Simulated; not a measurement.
# Gd2PtSi4Al6, r2SCAN: a self-consistent calculation at fixed positions

Program: an electronic-structure code (development build), plane waves with its own PAW datasets. The cell matches entry 4312595 of the Crystallography Open Database, at 1.014 times its volume per atom.

## Input

Lengths are in Å, energies in eV and positions fractional. Keys for the starting density, mixing and convergence are left out.

```yaml
crystal:
  lattice:
    - [2.09116751, 1.2073336, 17.09790567]
    - [-2.09116751, 1.2073336, 17.09790567]
    - [0.0, -2.41467725, 17.09790567]
  atoms:
    - { symbol: Gd, position: [0.4336, 0.4337, 0.4336] }
    - { symbol: Gd, position: [0.5664, 0.5663, 0.5664] }
    - { symbol: Pt, position: [0.0, 0.0, 0.0] }
    - { symbol: Si, position: [0.13524, 0.13524, 0.13524] }
    - { symbol: Si, position: [0.86476, 0.86476, 0.86476] }
    - { symbol: Si, position: [0.7335, 0.7334, 0.7335] }
    - { symbol: Si, position: [0.2665, 0.2666, 0.2665] }
    - { symbol: Al, position: [0.8149, 0.8148, 0.8149] }
    - { symbol: Al, position: [0.1851, 0.1852, 0.1851] }
    - { symbol: Al, position: [0.68168, 0.68158, 0.68168] }
    - { symbol: Al, position: [0.31832, 0.31842, 0.31832] }
    - { symbol: Al, position: [0.04966, 0.04966, 0.04966] }
    - { symbol: Al, position: [0.95034, 0.95034, 0.95034] }
kpoints:
  mp_grid: { grid: [5, 5, 5], shift: [0.5, 0.5, 0.5] }
magnetization:
  spin_polarized: false
scf:
  occupations: { method: cold, width: 0.0107 }
hamiltonian:
  pseudopotentials: { kind: paw }
  xc: r2scan
basis:
  ecutwfc: 500
```

## Result

- Free energy: -37019.4125 eV per cell, -2847.6471 eV per atom (its zero depends on the PAW datasets)
- Energy extrapolated to zero smearing: -37019.4124 eV per cell
- Valence electrons: 88
- k-points at the start of the run: 63 (the crystal's symmetry wasn't imposed)
- Spin: not polarised

Electrons near each atom are the smooth valence density's integral over a sphere (radii in Å: Gd 1.40, Pt 1.40, Si 1.40, Al 1.40). The spheres may overlap, only waves up to 11 Å⁻¹ are summed, and the values aren't ionic charges.

| Atom | Electrons |
|---|---|
| Gd 1 | 15.86 |
| Gd 2 | 15.86 |
| Pt 3 | 17.42 |
| Si 4 | 3.53 |
| Si 5 | 3.53 |
| Si 6 | 3.46 |
| Si 7 | 3.46 |
| Al 8 | 2.16 |
| Al 9 | 2.16 |
| Al 10 | 2.29 |
| Al 11 | 2.29 |
| Al 12 | 2.13 |
| Al 13 | 2.13 |

Long-wave Fourier components of the smooth valence density, as its integral over the cell times exp(-iG·r), in electrons:

| h k l | d, Å | Re | Im |
|---|---|---|---|
| 1 1 1 | 17.098 | 6.10 | 0.00 |
| 2 2 2 | 8.549 | -6.25 | 0.00 |
| 3 3 3 | 5.699 | 33.9 | 0.00 |
| 4 4 4 | 4.274 | 19.3 | 0.00 |
| 0 0 1 | 3.613 | -5.78 | 0.00 |
| 0 1 0 | 3.613 | -5.79 | 0.00 |
| 1 0 0 | 3.613 | -5.78 | 0.00 |
| 1 1 0 | 3.586 | 24.0 | -0.01 |
| 0 1 1 | 3.586 | 24.0 | 0.00 |
| 1 0 1 | 3.586 | 24.0 | 0.01 |
| 1 1 2 | 3.486 | 10.1 | -0.01 |
| 1 2 1 | 3.486 | 10.1 | 0.01 |
| 2 1 1 | 3.486 | 10.1 | 0.00 |
| 5 5 5 | 3.420 | -4.53 | 0.00 |

This state isn't known to be the ground state.
